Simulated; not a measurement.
# Li2P2H4O4, a composed functional: a self-consistent calculation at fixed positions

Program: an electronic-structure code (development build), plane waves with its own PAW datasets. The cell matches entry 2014097 of the Crystallography Open Database, at 1.043 times its volume per atom.

## Input

Lengths are in Å, energies in eV and positions fractional. Keys for the starting density, mixing and convergence are left out.

```yaml
crystal:
  lattice:
    - [0.0, 5.385892, 0.0]
    - [4.744081, -2.692946, 0.0]
    - [2.079096, 0.0, -6.301727]
  atoms:
    - { symbol: Li, position: [0.2503, 0.0, 0.0] }
    - { symbol: Li, position: [0.7497, 0.0, 0.0] }
    - { symbol: P, position: [0.80832, 0.61664, 0.73192] }
    - { symbol: P, position: [0.19168, 0.38336, 0.26808] }
    - { symbol: H, position: [0.663, 0.692, 0.581] }
    - { symbol: H, position: [0.971, 0.308, 0.419] }
    - { symbol: H, position: [0.337, 0.308, 0.419] }
    - { symbol: H, position: [0.029, 0.692, 0.581] }
    - { symbol: O, position: [0.9156, 0.8312, 0.8565] }
    - { symbol: O, position: [0.0844, 0.1688, 0.1435] }
    - { symbol: O, position: [0.6438, 0.2876, 0.8444] }
    - { symbol: O, position: [0.3562, 0.7124, 0.1556] }
kpoints:
  mp_grid: { grid: [4, 4, 3], shift: [0.0, 0.0, 0.5] }
magnetization:
  spin_polarized: false
scf:
  occupations: { method: cold, width: 0.277 }
  lower_state_search: "off"
hamiltonian:
  pseudopotentials: { kind: paw }
  xc: { exchange: { rpbe: 0.87, b88: 0.13 }, correlation: pbesol }
basis:
  ecutwfc: 420
```

## Result

- Free energy: -4287.1026 eV per cell, -357.2585 eV per atom (its zero depends on the PAW datasets)
- Energy extrapolated to zero smearing: -4287.1026 eV per cell
- Valence electrons: 44
- k-points at the start of the run: 17
- Spin: not polarised

Electrons near each atom are the smooth valence density's integral over a sphere (radii in Å: Li 1.40, P 1.39, H 0.66, O 0.95). The spheres may overlap, only waves up to 11 Å⁻¹ are summed, and the values aren't ionic charges.

| Atom | Electrons |
|---|---|
| Li 1 | 3.52 |
| Li 2 | 3.52 |
| P 3 | 8.05 |
| P 4 | 8.05 |
| H 5 | 0.82 |
| H 6 | 0.82 |
| H 7 | 0.82 |
| H 8 | 0.82 |
| O 9 | 5.93 |
| O 10 | 5.93 |
| O 11 | 5.92 |
| O 12 | 5.92 |

Long-wave Fourier components of the smooth valence density, as the integral over the cell of the density times exp(-iG·r), in electrons:

| h k l | d, Å | Re | Im |
|---|---|---|---|
| 0 0 1 | 6.302 | 14.5 | 0.00 |
| 1 0 0 | 4.623 | 5.61 | 0.00 |
| 1 -1 0 | 4.623 | 5.61 | 0.00 |
| 0 1 0 | 4.505 | 1.76 | 0.00 |
| 0 1 1 | 4.369 | 3.87 | 0.00 |
| 1 0 1 | 4.051 | -15.3 | 0.00 |
| 1 -1 -1 | 4.051 | -15.3 | 0.00 |
| 1 0 -1 | 3.471 | 15.8 | 0.00 |
| 1 -1 1 | 3.471 | 15.8 | 0.00 |
| 0 1 -1 | 3.219 | 9.48 | 0.00 |
| 0 0 2 | 3.151 | -3.77 | 0.00 |
| 0 1 2 | 3.074 | 8.81 | 0.00 |
| 1 0 2 | 2.823 | -9.44 | 0.00 |
| 1 -1 -2 | 2.823 | -9.44 | 0.00 |

This state isn't known to be the ground state.
